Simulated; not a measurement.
# Fe2N4C2, r2SCAN: a self-consistent calculation at fixed positions

Program: an electronic-structure code (development build), plane waves with its own PAW datasets. The cell is strained, with displaced atoms. It was generated, and needn't be a real material.

## Input

Lengths are in Å, energies in eV and positions fractional. Keys for the starting density, mixing and convergence are left out.

```yaml
crystal:
  lattice:
    - [1.488519, 2.827894, -0.027104]
    - [-1.646215, 2.91894, 0.018051]
    - [-0.129857, -0.01503, 9.092025]
  atoms:
    - { symbol: Fe, position: [0.025138, 0.032965, 0.501584], spin: 4.0 }
    - { symbol: Fe, position: [0.001474, 0.9694, 0.985083], spin: 4.0 }
    - { symbol: "N", position: [0.683554, 0.607674, 0.379729] }
    - { symbol: "N", position: [0.348883, 0.343904, 0.880442] }
    - { symbol: "N", position: [0.66064, 0.703671, 0.128926] }
    - { symbol: "N", position: [0.321299, 0.321458, 0.614145] }
    - { symbol: C, position: [0.679493, 0.644308, 0.251932] }
    - { symbol: C, position: [0.270002, 0.371874, 0.736762] }
kpoints:
  mp_grid: { grid: [7, 6, 2], shift: [0.0, 0.5, 0.0] }
magnetization:
  spin_polarized: true
scf:
  occupations: { method: fermi_dirac }
hamiltonian:
  pseudopotentials: { kind: paw }
  xc: r2scan
basis:
  ecutwfc: 500
```

## Result

- Free energy: -11012.1240 eV per cell, -1376.5155 eV per atom (its zero depends on the PAW datasets)
- Energy extrapolated to zero smearing: -11012.1119 eV per cell
- Valence electrons: 60
- k-points at the start of the run: 42
- Spin: collinear
- Total spin moment of the cell: about 0.0 μB

Electrons near each atom are the smooth valence density's integral over a sphere (radii in Å: Fe 1.40, N 1.02, C 1.06). The spheres may overlap, only waves up to 11 Å⁻¹ are summed, and the values aren't ionic charges. The spin moments are the program's own, from other spheres that don't overlap.

| Atom | Electrons | Spin moment, μB |
|---|---|---|
| Fe 1 | 15.73 | -3.12 |
| Fe 2 | 15.54 | 3.22 |
| N 3 | 5.61 | -0.04 |
| N 4 | 5.31 | 0.02 |
| N 5 | 5.61 | 0.01 |
| N 6 | 5.67 | 0.00 |
| C 7 | 5.85 | 0.00 |
| C 8 | 5.33 | -0.01 |

Long-wave Fourier components of the smooth valence density, as the integral over the cell of the density times exp(-iG·r), in electrons:

| h k l | d, Å | Re | Im |
|---|---|---|---|
| 0 0 1 | 9.089 | -0.69 | 1.19 |
| 0 0 2 | 4.545 | 21.7 | 1.91 |
| 0 0 3 | 3.030 | -0.60 | 4.19 |
| 1 1 0 | 2.870 | 12.8 | -2.27 |
| 0 1 0 | 2.816 | 12.1 | -0.48 |
| 1 1 -1 | 2.740 | 11.4 | 5.84 |
| 1 1 1 | 2.733 | -10.5 | 7.42 |
| 0 1 1 | 2.708 | 11.0 | 6.55 |
| 1 0 0 | 2.685 | 14.0 | -1.73 |
| 0 1 -1 | 2.672 | -8.83 | 4.01 |
| 1 0 -1 | 2.594 | -11.0 | 0.10 |
| 1 0 1 | 2.556 | 10.1 | 3.28 |
| 1 1 -2 | 2.432 | 20.4 | -4.90 |
| 1 1 2 | 2.422 | 20.4 | 2.58 |

This state isn't known to be the ground state.
